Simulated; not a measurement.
# Pt2Ga2, r2SCAN: a self-consistent calculation at fixed positions

Program: an electronic-structure code (development build), plane waves with its own PAW datasets. The cell is a crystal's, with a point defect. It was generated, and needn't be a real material.

## Input

Lengths are in Å, energies in eV and positions fractional. Keys for the starting density, mixing and convergence are left out.

```yaml
crystal:
  lattice:
    - [4.215838, 0.00155, -0.004074]
    - [-2.106576, 3.680859, -0.004897]
    - [-0.004991, -0.009808, 5.16568]
  atoms:
    - { symbol: Pt, position: [0.384846, 0.721153, 0.1562] }
    - { symbol: Pt, position: [0.672483, 0.332665, 0.847209] }
    - { symbol: Ga, position: [0.011501, 0.027797, 0.970727] }
    - { symbol: Ga, position: [0.68375, 0.355054, 0.366421] }
kpoints:
  mp_grid: { grid: [5, 5, 4], shift: [0.0, 0.5, 0.5] }
magnetization:
  spin_polarized: false
scf:
  occupations: { method: gaussian, width: 0.05 }
  lower_state_search: "off"
hamiltonian:
  pseudopotentials: { kind: paw }
  xc: r2scan
basis:
  ecutwfc: 500
```

## Result

- Free energy: -32655.4212 eV per cell, -8163.8553 eV per atom (its zero depends on the PAW datasets)
- Energy extrapolated to zero smearing: -32655.4198 eV per cell
- Valence electrons: 62
- k-points at the start of the run: 50
- Spin: not polarised

Electrons near each atom are the smooth valence density's integral over a sphere (radii in Å: Pt 1.40, Ga 1.40). The spheres may overlap, only waves up to 11 Å⁻¹ are summed, and the values aren't ionic charges.

| Atom | Electrons |
|---|---|
| Pt 1 | 17.10 |
| Pt 2 | 17.12 |
| Ga 3 | 12.30 |
| Ga 4 | 12.05 |

Long-wave Fourier components of the smooth valence density, as its integral over the cell times exp(-iG·r), in electrons:

| h k l | d, Å | Re | Im |
|---|---|---|---|
| 0 0 1 | 5.166 | 20.4 | -6.41 |
| 0 1 0 | 3.682 | -4.92 | -8.08 |
| 1 0 0 | 3.660 | -9.65 | 11.2 |
| 1 -1 0 | 3.657 | -8.22 | -7.54 |
| 0 1 -1 | 3.003 | -3.32 | 0.80 |
| 0 1 1 | 2.993 | 19.9 | 6.67 |
| 1 0 -1 | 2.991 | 11.4 | -11.6 |
| 1 -1 1 | 2.985 | 14.4 | 10.8 |
| 1 -1 -1 | 2.985 | -3.86 | 1.41 |
| 1 0 1 | 2.981 | -3.63 | 2.34 |
| 0 0 2 | 2.583 | 0.21 | 11.3 |
| 1 1 0 | 2.122 | 26.7 | -8.12 |
| 1 -2 0 | 2.120 | 27.7 | 5.35 |
| 0 1 -2 | 2.118 | -9.45 | 2.77 |

This state isn't known to be the ground state.
